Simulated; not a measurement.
# Cs2MoCl6, r2SCAN: a self-consistent calculation at fixed positions

Program: an electronic-structure code (development build), plane waves with its own PAW datasets. The cell matches entry 8102884 of the Crystallography Open Database, at 1.000 times its volume per atom.

## Input

Lengths are in Å, energies in eV and positions fractional. Keys for the starting density, mixing and convergence are left out.

```yaml
crystal:
  lattice:
    - [0.0, 5.105529, 5.105529]
    - [5.105529, 0.0, 5.105529]
    - [5.105529, 5.105529, 0.0]
  atoms:
    - { symbol: Cs, position: [0.25, 0.25, 0.25] }
    - { symbol: Cs, position: [0.75, 0.75, 0.75] }
    - { symbol: Mo, position: [0.0, 0.0, 0.0] }
    - { symbol: Cl, position: [0.2306, 0.7694, 0.2306] }
    - { symbol: Cl, position: [0.2306, 0.7694, 0.7694] }
    - { symbol: Cl, position: [0.7694, 0.2306, 0.7694] }
    - { symbol: Cl, position: [0.7694, 0.2306, 0.2306] }
    - { symbol: Cl, position: [0.2306, 0.2306, 0.7694] }
    - { symbol: Cl, position: [0.7694, 0.7694, 0.2306] }
kpoints:
  mp_grid: { grid: [3, 3, 3], shift: [0.0, 0.0, 0.0] }
magnetization:
  spin_polarized: false
scf:
  occupations: { method: fermi_dirac }
  lower_state_search: "off"
hamiltonian:
  pseudopotentials: { kind: paw }
  xc: r2scan
basis:
  ecutwfc: 500
```

## Result

- Free energy: -22855.6794 eV per cell, -2539.5199 eV per atom (its zero depends on the PAW datasets)
- Energy extrapolated to zero smearing: -22855.5137 eV per cell
- Valence electrons: 74
- k-points at the start of the run: 4
- Spin: not polarised

Electrons near each atom are the smooth valence density's integral over a sphere (radii in Å: Cs 1.40, Mo 1.40, Cl 1.28). The spheres may overlap, only waves up to 11 Å⁻¹ are summed, and the values aren't ionic charges.

| Atom | Electrons |
|---|---|
| Cs 1 | 6.68 |
| Cs 2 | 6.68 |
| Mo 3 | 12.67 |
| Cl 4 | 6.27 |
| Cl 5 | 6.27 |
| Cl 6 | 6.27 |
| Cl 7 | 6.27 |
| Cl 8 | 6.27 |
| Cl 9 | 6.27 |

Long-wave Fourier components of the smooth valence density, as its integral over the cell times exp(-iG·r), in electrons:

| h k l | d, Å | Re | Im |
|---|---|---|---|
| 0 0 1 | 5.895 | 15.9 | 0.00 |
| 0 1 0 | 5.895 | 15.9 | 0.00 |
| 1 0 0 | 5.895 | 15.9 | 0.00 |
| 1 1 1 | 5.895 | 15.9 | 0.00 |
| 0 1 1 | 5.106 | 10.6 | 0.00 |
| 1 0 1 | 5.106 | 10.6 | 0.00 |
| 1 1 0 | 5.106 | 10.6 | 0.00 |
| 0 1 -1 | 3.610 | 8.80 | 0.00 |
| 1 0 -1 | 3.610 | 8.80 | 0.00 |
| 1 1 2 | 3.610 | 8.80 | 0.00 |
| 1 2 1 | 3.610 | 8.80 | 0.00 |
| 1 -1 0 | 3.610 | 8.80 | 0.00 |
| 2 1 1 | 3.610 | 8.80 | 0.00 |
| 1 2 2 | 3.079 | 6.90 | 0.00 |

This state isn't known to be the ground state.
